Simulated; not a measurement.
# TiSe2, LC-ωPBE: a self-consistent calculation at fixed positions

Program: an electronic-structure code (development build), plane waves with its own PAW datasets. The cell is strained, with displaced atoms. It was generated, and needn't be a real material.

## Input

Lengths are in Å, energies in eV and positions fractional. Keys for the starting density, mixing and convergence are left out.

```yaml
crystal:
  lattice:
    - [3.636306, -0.004708, 0.002013]
    - [-1.82223, 3.152019, -0.004899]
    - [0.003417, -0.007633, 6.173207]
  atoms:
    - { symbol: Ti, position: [0.058703, 0.034004, 0.999538], spin: 1.0 }
    - { symbol: Se, position: [0.394799, 0.706273, 0.232336], spin: 0.0 }
    - { symbol: Se, position: [0.699857, 0.377226, 0.758315], spin: 0.0 }
kpoints:
  mp_grid: { grid: [6, 6, 3], shift: [0, 0, 0] }
magnetization:
  spin_polarized: true
scf:
  occupations: { method: fermi_dirac, width: 0.0746 }
hamiltonian:
  pseudopotentials: { kind: paw }
  xc: lc_wpbe
basis:
  ecutwfc: 420
```

## Result

- Free energy: -13442.5391 eV per cell, -4480.8464 eV per atom (its zero depends on the PAW datasets)
- Energy extrapolated to zero smearing: -13442.5391 eV per cell
- Valence electrons: 44
- k-points at the start of the run: 56
- Spin: collinear, with every site's spin moment under 0.01 μB

Electrons near each atom are the smooth valence density's integral over a sphere (radii in Å: Ti 1.40, Se 1.40). The spheres may overlap, only waves up to 11 Å⁻¹ are summed, and the values aren't ionic charges.

| Atom | Electrons |
|---|---|
| Ti 1 | 10.77 |
| Se 2 | 15.17 |
| Se 3 | 15.14 |

Long-wave Fourier components of the smooth valence density, as its integral over the cell times exp(-iG·r), in electrons:

| h k l | d, Å | Re | Im |
|---|---|---|---|
| 0 0 1 | 6.173 | 12.6 | 0.11 |
| 1 -1 0 | 3.153 | -1.93 | -0.82 |
| 0 1 0 | 3.150 | -3.94 | 1.43 |
| 1 0 0 | 3.146 | -5.52 | 1.13 |
| 0 0 2 | 3.087 | -14.5 | -1.24 |
| 1 -1 1 | 2.810 | 24.9 | -1.11 |
| 0 1 -1 | 2.808 | -11.4 | 3.96 |
| 1 -1 -1 | 2.805 | -13.0 | 0.19 |
| 1 0 -1 | 2.803 | 21.3 | -7.55 |
| 0 1 1 | 2.803 | 23.0 | -5.30 |
| 1 0 1 | 2.803 | -11.1 | 2.37 |
| 1 -1 2 | 2.208 | 14.8 | -0.55 |
| 0 1 -2 | 2.207 | 11.0 | -3.09 |
| 1 0 -2 | 2.204 | 16.2 | -6.10 |

This state isn't known to be the ground state.
